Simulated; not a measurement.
# SnLi8Bi6, a composed functional: a self-consistent calculation at fixed positions

Program: an electronic-structure code (development build), plane waves with its own PAW datasets. The cell is a known structure type with other elements put in, then strained and with its atoms displaced. It was generated, and needn't be a real material.

## Input

Lengths are in Å, energies in eV and positions fractional. Keys for the starting density, mixing and convergence are left out.

```yaml
crystal:
  lattice:
    - [3.233852, 5.98684, -0.096909]
    - [-3.178576, 5.954927, -0.125627]
    - [0.008322, -4.100253, 6.268867]
  atoms:
    - { symbol: Sn, position: [0.018765, 0.007063, 0.00673] }
    - { symbol: Li, position: [0.447588, 0.098235, 0.323534] }
    - { symbol: Li, position: [0.772541, 0.449775, 0.331996] }
    - { symbol: Li, position: [0.113069, 0.78157, 0.337359] }
    - { symbol: Li, position: [0.545298, 0.897238, 0.660738] }
    - { symbol: Li, position: [0.230104, 0.559051, 0.667518] }
    - { symbol: Li, position: [0.893339, 0.206838, 0.65424] }
    - { symbol: Li, position: [0.316007, 0.338168, 0.002931] }
    - { symbol: Li, position: [0.679437, 0.675202, 0.03082] }
    - { symbol: Bi, position: [0.4035, 0.773331, 0.246081] }
    - { symbol: Bi, position: [0.096825, 0.398336, 0.251056] }
    - { symbol: Bi, position: [0.771413, 0.08226, 0.255892] }
    - { symbol: Bi, position: [0.605374, 0.221983, 0.733227] }
    - { symbol: Bi, position: [0.903429, 0.616358, 0.748833] }
    - { symbol: Bi, position: [0.240397, 0.909141, 0.749314] }
kpoints:
  mp_grid: { grid: [4, 4, 3], shift: [0.5, 0.0, 0.5] }
magnetization:
  spin_polarized: false
scf:
  occupations: { method: fermi_dirac, width: 0.026 }
  lower_state_search: "off"
hamiltonian:
  pseudopotentials: { kind: paw }
  xc:
    exchange: { pbe: { weight: 1.0, kappa: 0.646, mu: 0.1663 } }
    correlation: lyp
basis:
  ecutwfc: 420
```

## Result

- Free energy: -81282.7483 eV per cell, -5418.8499 eV per atom (its zero depends on the PAW datasets)
- Energy extrapolated to zero smearing: -81282.7393 eV per cell
- Valence electrons: 128
- k-points at the start of the run: 24
- Spin: not polarised

Electrons near each atom are the smooth valence density's integral over a sphere (radii in Å: Sn 1.40, Li 1.40, Bi 1.40). The spheres may overlap, only waves up to 11 Å⁻¹ are summed, and the values aren't ionic charges.

| Atom | Electrons |
|---|---|
| Sn 1 | 12.98 |
| Li 2 | 4.33 |
| Li 3 | 3.86 |
| Li 4 | 4.01 |
| Li 5 | 4.14 |
| Li 6 | 3.98 |
| Li 7 | 4.01 |
| Li 8 | 3.01 |
| Li 9 | 3.09 |
| Bi 10 | 13.40 |
| Bi 11 | 13.37 |
| Bi 12 | 13.28 |
| Bi 13 | 13.28 |
| Bi 14 | 13.26 |
| Bi 15 | 13.34 |

Long-wave Fourier components of the smooth valence density, as its integral over the cell times exp(-iG·r), in electrons:

| h k l | d, Å | Re | Im |
|---|---|---|---|
| 0 0 1 | 6.191 | 7.37 | -1.34 |
| 1 1 -1 | 5.745 | 12.4 | -3.62 |
| 1 0 0 | 5.409 | 11.8 | -1.14 |
| 0 1 0 | 5.346 | 15.3 | 1.30 |
| 1 1 0 | 4.936 | 9.69 | -1.05 |
| 0 1 -1 | 4.868 | 11.3 | 0.59 |
| 1 0 -1 | 4.862 | 12.5 | -2.07 |
| 1 1 -2 | 3.734 | 6.14 | -0.88 |
| 1 0 1 | 3.575 | 5.32 | -2.73 |
| 0 1 1 | 3.536 | 3.87 | 1.27 |
| 2 1 -1 | 3.396 | -21.6 | -0.04 |
| 1 2 -1 | 3.366 | -18.5 | 0.06 |
| 1 -1 0 | 3.206 | -17.4 | 0.42 |
| 0 1 -2 | 3.137 | 3.11 | -1.18 |

This state isn't known to be the ground state.
